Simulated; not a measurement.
# La3Mg3Au3, PBE: a self-consistent calculation at fixed positions

Program: an electronic-structure code (development build), plane waves with its own PAW datasets. The cell is a slab in vacuum. It was generated, and needn't be a real material.

## Input

Lengths are in Å, energies in eV and positions fractional. Keys for the starting density, mixing and convergence are left out.

```yaml
crystal:
  lattice:
    - [8.886713, 0.0, 0.0]
    - [3.353232, -7.045728, 0.0]
    - [0.0, 0.0, 11.077149]
  atoms:
    - { symbol: La, position: [0.887739, 0.64313, 0.177359] }
    - { symbol: La, position: [0.164433, 0.087657, 0.291439] }
    - { symbol: La, position: [0.26793, 0.561474, 0.301662] }
    - { symbol: Mg, position: [0.720171, 0.368072, 0.29262] }
    - { symbol: Mg, position: [0.557628, 0.122978, 0.225216] }
    - { symbol: Mg, position: [0.172068, 0.752459, 0.093765] }
    - { symbol: Au, position: [0.460057, 0.744761, 0.20728] }
    - { symbol: Au, position: [0.258035, 0.381337, 0.100634] }
    - { symbol: Au, position: [0.820895, 0.119223, 0.135399] }
kpoints:
  mp_grid: { grid: [3, 3, 1], shift: [0.5, 0.5, 0.0] }
magnetization:
  spin_polarized: false
scf:
  occupations: { method: fermi_dirac }
  lower_state_search: "off"
hamiltonian:
  pseudopotentials: { kind: paw }
  xc: pbe
basis:
  ecutwfc: 420
```

## Result

- Free energy: -63966.3392 eV per cell, -7107.3710 eV per atom (its zero depends on the PAW datasets)
- Energy extrapolated to zero smearing: -63966.1506 eV per cell
- Valence electrons: 120
- k-points at the start of the run: 5
- Spin: not polarised

Electrons near each atom are the smooth valence density's integral over a sphere (radii in Å: La 1.40, Mg 1.40, Au 1.40). The spheres may overlap, only waves up to 11 Å⁻¹ are summed, and the values aren't ionic charges.

| Atom | Electrons |
|---|---|
| La 1 | 8.16 |
| La 2 | 8.14 |
| La 3 | 8.42 |
| Mg 4 | 8.97 |
| Mg 5 | 8.93 |
| Mg 6 | 9.08 |
| Au 7 | 17.82 |
| Au 8 | 17.89 |
| Au 9 | 17.82 |

Long-wave Fourier components of the smooth valence density, as its integral over the cell times exp(-iG·r), in electrons:

| h k l | d, Å | Re | Im |
|---|---|---|---|
| 0 0 1 | 11.077 | 37.5 | -94.7 |
| 1 0 0 | 8.024 | -5.90 | -12.9 |
| 0 1 0 | 7.046 | -6.33 | -4.72 |
| 1 1 0 | 6.989 | 17.5 | 11.4 |
| 1 0 1 | 6.498 | -1.09 | 2.91 |
| 1 0 -1 | 6.498 | 9.98 | -15.8 |
| 0 1 1 | 5.945 | -2.90 | 1.80 |
| 0 1 -1 | 5.945 | 1.24 | -4.40 |
| 1 1 1 | 5.911 | 5.20 | 2.10 |
| 1 1 -1 | 5.911 | -0.46 | 30.9 |
| 0 0 2 | 5.539 | -42.1 | -44.2 |
| 1 0 2 | 4.558 | 13.4 | -10.8 |
| 1 0 -2 | 4.558 | 18.7 | -4.50 |
| 1 -1 0 | 4.433 | -12.7 | 23.0 |

This state isn't known to be the ground state.
